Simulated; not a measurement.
# Ag3Mg3As3, r2SCAN: a self-consistent calculation at fixed positions

Program: an electronic-structure code (development build), plane waves with its own PAW datasets. The cell is a slab in vacuum. It was generated, and needn't be a real material.

## Input

Lengths are in Å, energies in eV and positions fractional. Keys for the starting density, mixing and convergence are left out.

```yaml
crystal:
  lattice:
    - [4.393339, 0.0, 0.0]
    - [0.087938, -4.648503, 0.0]
    - [0.0, 0.0, 18.859462]
  atoms:
    - { symbol: Ag, position: [0.371658, 0.135822, 0.042069] }
    - { symbol: Ag, position: [0.881792, 0.61109, 0.215593] }
    - { symbol: Ag, position: [0.396058, 0.111723, 0.382326] }
    - { symbol: Mg, position: [0.39723, 0.615984, 0.124832] }
    - { symbol: Mg, position: [0.889484, 0.110764, 0.296538] }
    - { symbol: Mg, position: [0.396629, 0.618255, 0.469879] }
    - { symbol: As, position: [0.877085, 0.10772, 0.129071] }
    - { symbol: As, position: [0.396144, 0.59614, 0.296957] }
    - { symbol: As, position: [0.892669, 0.085206, 0.470476] }
kpoints:
  mp_grid: { grid: [4, 4, 1], shift: [0.0, 0.0, 0.0] }
magnetization:
  spin_polarized: false
scf:
  occupations: { method: fermi_dirac }
  lower_state_search: "off"
hamiltonian:
  pseudopotentials: { kind: paw }
  xc: r2scan
basis:
  ecutwfc: 500
```

## Result

- Free energy: -43184.1382 eV per cell, -4798.2376 eV per atom (its zero depends on the PAW datasets)
- Energy extrapolated to zero smearing: -43184.0870 eV per cell
- Valence electrons: 132
- k-points at the start of the run: 10
- Spin: not polarised

Electrons near each atom are the smooth valence density's integral over a sphere (radii in Å: Ag 1.40, Mg 1.40, As 1.40). The spheres may overlap, only waves up to 11 Å⁻¹ are summed, and the values aren't ionic charges.

| Atom | Electrons |
|---|---|
| Ag 1 | 17.97 |
| Ag 2 | 18.19 |
| Ag 3 | 18.14 |
| Mg 4 | 8.77 |
| Mg 5 | 8.79 |
| Mg 6 | 8.59 |
| As 7 | 13.93 |
| As 8 | 13.98 |
| As 9 | 13.86 |

Long-wave Fourier components of the smooth valence density, as its integral over the cell times exp(-iG·r), in electrons:

| h k l | d, Å | Re | Im |
|---|---|---|---|
| 0 0 1 | 18.860 | -5.98 | -81.8 |
| 0 0 2 | 9.430 | 2.48 | -0.59 |
| 0 0 3 | 6.287 | -6.22 | -25.2 |
| 0 0 4 | 4.715 | 4.88 | -2.67 |
| 0 1 0 | 4.649 | 14.8 | -13.4 |
| 0 1 1 | 4.513 | -2.95 | -1.70 |
| 0 1 -1 | 4.513 | -2.44 | -4.12 |
| 1 0 0 | 4.393 | -9.46 | -5.73 |
| 1 0 1 | 4.278 | 2.51 | -0.26 |
| 1 0 -1 | 4.278 | -1.50 | -2.26 |
| 0 1 2 | 4.169 | 32.2 | -14.0 |
| 0 1 -2 | 4.169 | 22.1 | -28.8 |
| 1 0 2 | 3.982 | -3.03 | -29.4 |
| 1 0 -2 | 3.982 | -26.2 | -1.10 |

This state isn't known to be the ground state.
